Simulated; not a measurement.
# Ti7O7, PBE: a self-consistent calculation at fixed positions

Program: an electronic-structure code (development build), plane waves with its own PAW datasets. The system is an isolated atom, molecule or cluster in a periodic box.

## Input

Lengths are in Å, energies in eV and positions fractional. Keys for the starting density, mixing and convergence are left out.

```yaml
crystal:
  lattice:
    - [16.555656, 0.0, 0.0]
    - [0.0, 15.790004, 0.0]
    - [0.0, 0.0, 15.391628]
  atoms:
    - { symbol: Ti, position: [0.415285162, 0.550389759, 0.486216443] }
    - { symbol: O, position: [0.49846998, 0.498125503, 0.54265305] }
    - { symbol: O, position: [0.415595901, 0.488914289, 0.384967855] }
    - { symbol: Ti, position: [0.584275472, 0.456600478, 0.589600888] }
    - { symbol: O, position: [0.332782302, 0.481442957, 0.524998496] }
    - { symbol: O, position: [0.460941418, 0.638691658, 0.430557933] }
    - { symbol: O, position: [0.387997972, 0.626361976, 0.575870653] }
    - { symbol: Ti, position: [0.555544284, 0.704029772, 0.394775776] }
    - { symbol: O, position: [0.631772199, 0.658361529, 0.443999035] }
    - { symbol: Ti, position: [0.717717563, 0.611754621, 0.494098511] }
    - { symbol: Ti, position: [0.282282437, 0.389742731, 0.593647158] }
    - { symbol: O, position: [0.375934039, 0.336837067, 0.642708665] }
    - { symbol: Ti, position: [0.450618008, 0.295970228, 0.696369284] }
    - { symbol: Ti, position: [0.438479101, 0.410070504, 0.303630716] }
kpoints:
  mp_grid: { grid: [1, 1, 1], shift: [0.0, 0.0, 0.0] }
magnetization:
  spin_polarized: false
scf:
  occupations: { method: gaussian, width: 0.017 }
  lower_state_search: "off"
hamiltonian:
  pseudopotentials: { kind: paw }
  xc: pbe
basis:
  ecutwfc: 420
```

## Result

- Free energy: -21454.4749 eV per cell, -1532.4625 eV per atom (its zero depends on the PAW datasets)
- Energy extrapolated to zero smearing: -21454.4631 eV per cell
- Valence electrons: 126
- k-points at the start of the run: 1
- Spin: not polarised

Electrons near each atom are the smooth valence density's integral over a sphere (radii in Å: Ti 1.40, O 0.95). The spheres may overlap, only waves up to 11 Å⁻¹ are summed, and the values aren't ionic charges.

| Atom | Electrons |
|---|---|
| Ti 1 | 12.73 |
| O 2 | 5.76 |
| O 3 | 5.71 |
| Ti 4 | 11.11 |
| O 5 | 5.62 |
| O 6 | 5.66 |
| O 7 | 5.45 |
| Ti 8 | 11.72 |
| O 9 | 5.88 |
| Ti 10 | 10.98 |
| Ti 11 | 10.87 |
| O 12 | 5.83 |
| Ti 13 | 11.55 |
| Ti 14 | 10.86 |

Long-wave Fourier components of the smooth valence density, as its integral over the cell times exp(-iG·r), in electrons:

| h k l | d, Å | Re | Im |
|---|---|---|---|
| 1 0 0 | 16.556 | -90.8 | -17.7 |
| 0 1 0 | 15.790 | -89.1 | 2.17 |
| 0 0 1 | 15.392 | -96.0 | 5.51 |
| 1 1 0 | 11.426 | 38.7 | 13.8 |
| 1 -1 0 | 11.426 | 87.2 | 16.6 |
| 1 0 1 | 11.273 | 75.6 | 9.68 |
| 1 0 -1 | 11.273 | 56.7 | 9.01 |
| 0 1 1 | 11.022 | 93.4 | -15.1 |
| 0 1 -1 | 11.022 | 48.3 | -12.1 |
| 1 1 1 | 9.175 | -50.1 | -3.79 |
| 1 1 -1 | 9.175 | -12.1 | 5.85 |
| 1 -1 1 | 9.175 | -50.6 | -20.9 |
| 1 -1 -1 | 9.175 | -80.4 | -20.2 |
| 2 0 0 | 8.278 | 27.0 | 26.1 |

This state isn't known to be the ground state.
